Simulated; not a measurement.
# Mg8Sb8Ba4, r2SCAN: a self-consistent calculation at fixed positions

Program: an electronic-structure code (development build), plane waves with its own PAW datasets. The cell is a crystal's, with a point defect. It was generated, and needn't be a real material.

## Input

Lengths are in Å, energies in eV and positions fractional. Keys for the starting density, mixing and convergence are left out.

```yaml
crystal:
  lattice:
    - [4.73247, 8.0056, -0.026431]
    - [-4.783945, 8.035318, -0.068112]
    - [0.035389, -0.046345, 8.16024]
  atoms:
    - { symbol: Mg, position: [0.126217, 0.162688, 0.635578] }
    - { symbol: Mg, position: [0.163361, 0.67676, 0.604711] }
    - { symbol: Mg, position: [0.682513, 0.13182, 0.641312] }
    - { symbol: Mg, position: [0.705845, 0.664634, 0.627848] }
    - { symbol: Sb, position: [0.336862, 0.322356, 0.380851] }
    - { symbol: Mg, position: [0.332076, 0.819199, 0.354045] }
    - { symbol: Mg, position: [0.836177, 0.389498, 0.356921] }
    - { symbol: Mg, position: [0.817613, 0.837596, 0.352906] }
    - { symbol: Sb, position: [0.145348, 0.150842, 0.257607] }
    - { symbol: Mg, position: [0.175861, 0.659797, 0.229361] }
    - { symbol: Sb, position: [0.696618, 0.176934, 0.290036] }
    - { symbol: Sb, position: [0.700395, 0.634721, 0.271159] }
    - { symbol: Sb, position: [0.374669, 0.298877, 0.717808] }
    - { symbol: Sb, position: [0.320813, 0.869363, 0.737631] }
    - { symbol: Sb, position: [0.86853, 0.324019, 0.729866] }
    - { symbol: Sb, position: [0.83873, 0.843398, 0.673887] }
    - { symbol: Ba, position: [0.027521, 0.97164, 0.98737] }
    - { symbol: Ba, position: [0.964247, 0.507246, 0.036074] }
    - { symbol: Ba, position: [0.500115, 0.072262, 0.019258] }
    - { symbol: Ba, position: [0.50194, 0.489973, 0.998633] }
kpoints:
  mp_grid: { grid: [3, 3, 3], shift: [0.0, 0.5, 0.5] }
magnetization:
  spin_polarized: false
scf:
  occupations: { method: fermi_dirac }
  lower_state_search: "off"
hamiltonian:
  pseudopotentials: { kind: paw }
  xc: r2scan
basis:
  ecutwfc: 500
```

## Result

- Free energy: -91268.0855 eV per cell, -4563.4043 eV per atom (its zero depends on the PAW datasets)
- Energy extrapolated to zero smearing: -91267.9698 eV per cell
- Valence electrons: 240
- k-points at the start of the run: 14
- Spin: not polarised

Electrons near each atom are the smooth valence density's integral over a sphere (radii in Å: Mg 1.40, Sb 1.40, Ba 1.40). The spheres may overlap, only waves up to 11 Å⁻¹ are summed, and the values aren't ionic charges.

| Atom | Electrons |
|---|---|
| Mg 1 | 9.24 |
| Mg 2 | 8.79 |
| Mg 3 | 9.16 |
| Mg 4 | 8.92 |
| Sb 5 | 13.05 |
| Mg 6 | 8.83 |
| Mg 7 | 9.40 |
| Mg 8 | 9.02 |
| Sb 9 | 13.25 |
| Mg 10 | 9.02 |
| Sb 11 | 13.24 |
| Sb 12 | 13.59 |
| Sb 13 | 13.31 |
| Sb 14 | 13.25 |
| Sb 15 | 13.39 |
| Sb 16 | 13.50 |
| Ba 17 | 7.41 |
| Ba 18 | 7.45 |
| Ba 19 | 7.39 |
| Ba 20 | 7.37 |

Long-wave Fourier components of the smooth valence density, as its integral over the cell times exp(-iG·r), in electrons:

| h k l | d, Å | Re | Im |
|---|---|---|---|
| 0 1 0 | 8.207 | 3.61 | -11.9 |
| 1 0 0 | 8.162 | 6.56 | 6.50 |
| 0 0 1 | 8.160 | -36.7 | -3.84 |
| 1 1 0 | 8.020 | -3.36 | -2.52 |
| 0 1 -1 | 5.825 | -1.94 | -12.7 |
| 1 0 1 | 5.775 | 1.74 | -5.52 |
| 1 0 -1 | 5.766 | -5.42 | -6.74 |
| 1 1 -1 | 5.753 | 10.3 | -7.24 |
| 0 1 1 | 5.748 | -1.57 | 11.4 |
| 1 1 1 | 5.687 | 3.32 | -3.92 |
| 1 -1 0 | 4.758 | 6.37 | -14.9 |
| 1 2 0 | 4.674 | 9.63 | 8.69 |
| 2 1 0 | 4.649 | -0.29 | -27.9 |
| 1 -1 1 | 4.126 | -7.64 | -7.33 |

This state isn't known to be the ground state.
